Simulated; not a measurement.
# Zr4O11PBa4, PBE: a self-consistent calculation at fixed positions

Program: an electronic-structure code (development build), plane waves with its own PAW datasets. The cell is a crystal's, with a point defect. It was generated, and needn't be a real material.

## Input

Lengths are in Å, energies in eV and positions fractional. Keys for the starting density, mixing and convergence are left out.

```yaml
crystal:
  lattice:
    - [4.19085545, 4.19085545, 0.0]
    - [-4.19085545, 4.19085545, 0.0]
    - [0.0, 0.0, 8.3817109]
  atoms:
    - { symbol: Zr, position: [0.0, 0.0, 0.0] }
    - { symbol: Zr, position: [0.0, 0.0, 0.5] }
    - { symbol: Zr, position: [0.5, 0.5, 0.0] }
    - { symbol: Zr, position: [0.5, 0.5, 0.5] }
    - { symbol: O, position: [0.25, 0.75, 0.0] }
    - { symbol: O, position: [0.25, 0.75, 0.5] }
    - { symbol: O, position: [0.75, 0.25, 0.0] }
    - { symbol: O, position: [0.75, 0.25, 0.5] }
    - { symbol: O, position: [0.25, 0.25, 0.0] }
    - { symbol: O, position: [0.25, 0.25, 0.5] }
    - { symbol: O, position: [0.75, 0.75, 0.0] }
    - { symbol: O, position: [0.75, 0.75, 0.5] }
    - { symbol: O, position: [0.0, 0.0, 0.25] }
    - { symbol: O, position: [0.0, 0.0, 0.75] }
    - { symbol: O, position: [0.5, 0.5, 0.25] }
    - { symbol: P, position: [0.5, 0.5, 0.75], spin: 1.0 }
    - { symbol: Ba, position: [0.5, 0.0, 0.25] }
    - { symbol: Ba, position: [0.5, 0.0, 0.75] }
    - { symbol: Ba, position: [0.0, 0.5, 0.25] }
    - { symbol: Ba, position: [0.0, 0.5, 0.75] }
kpoints:
  mp_grid: { grid: [3, 3, 2], shift: [0.5, 0.5, 0.5] }
magnetization:
  spin_polarized: true
scf:
  occupations: { method: fermi_dirac, width: 0.0281 }
hamiltonian:
  pseudopotentials: { kind: paw }
  xc: pbe
basis:
  ecutwfc: 420
```

## Result

- Free energy: -47558.3144 eV per cell, -2377.9157 eV per atom (its zero depends on the PAW datasets)
- Energy extrapolated to zero smearing: -47558.3093 eV per cell
- Valence electrons: 159
- k-points at the start of the run: 3
- Spin: collinear
- Total spin moment of the cell: about 1.0 μB

Electrons near each atom are the smooth valence density's integral over a sphere (radii in Å: Zr 1.40, O 0.95, P 1.39, Ba 1.40). The spheres may overlap, only waves up to 11 Å⁻¹ are summed, and the values aren't ionic charges. The spin moments are the program's own, from other spheres that don't overlap.

| Atom | Electrons | Spin moment, μB |
|---|---|---|
| Zr 1 | 10.47 | 0.00 |
| Zr 2 | 10.47 | 0.00 |
| Zr 3 | 10.81 | 0.07 |
| Zr 4 | 10.81 | 0.07 |
| O 5 | 5.72 | 0.01 |
| O 6 | 5.72 | 0.01 |
| O 7 | 5.72 | 0.01 |
| O 8 | 5.72 | 0.01 |
| O 9 | 5.72 | 0.01 |
| O 10 | 5.72 | 0.01 |
| O 11 | 5.72 | 0.01 |
| O 12 | 5.72 | 0.01 |
| O 13 | 5.72 | 0.01 |
| O 14 | 5.73 | 0.00 |
| O 15 | 5.68 | 0.19 |
| P 16 | 5.61 | 0.26 |
| Ba 17 | 7.38 | 0.00 |
| Ba 18 | 7.44 | 0.00 |
| Ba 19 | 7.38 | 0.00 |
| Ba 20 | 7.44 | 0.00 |

Long-wave Fourier components of the smooth valence density, as its integral over the cell times exp(-iG·r), in electrons:

| h k l | d, Å | Re | Im |
|---|---|---|---|
| 0 0 1 | 8.382 | 0.00 | -1.29 |
| 0 1 0 | 5.927 | 1.63 | 0.00 |
| 1 0 0 | 5.927 | 1.63 | 0.00 |
| 0 1 1 | 4.839 | 0.00 | 1.87 |
| 0 1 -1 | 4.839 | 0.00 | -1.87 |
| 1 0 1 | 4.839 | 0.00 | 1.87 |
| 1 0 -1 | 4.839 | 0.00 | -1.87 |
| 0 0 2 | 4.191 | 33.0 | 0.00 |
| 1 1 0 | 4.191 | 28.7 | 0.00 |
| 1 -1 0 | 4.191 | 28.7 | 0.00 |
| 1 1 1 | 3.748 | 0.00 | -2.31 |
| 1 1 -1 | 3.748 | 0.00 | 2.31 |
| 1 -1 1 | 3.748 | 0.00 | -2.31 |
| 1 -1 -1 | 3.748 | 0.00 | 2.31 |

This state isn't known to be the ground state.
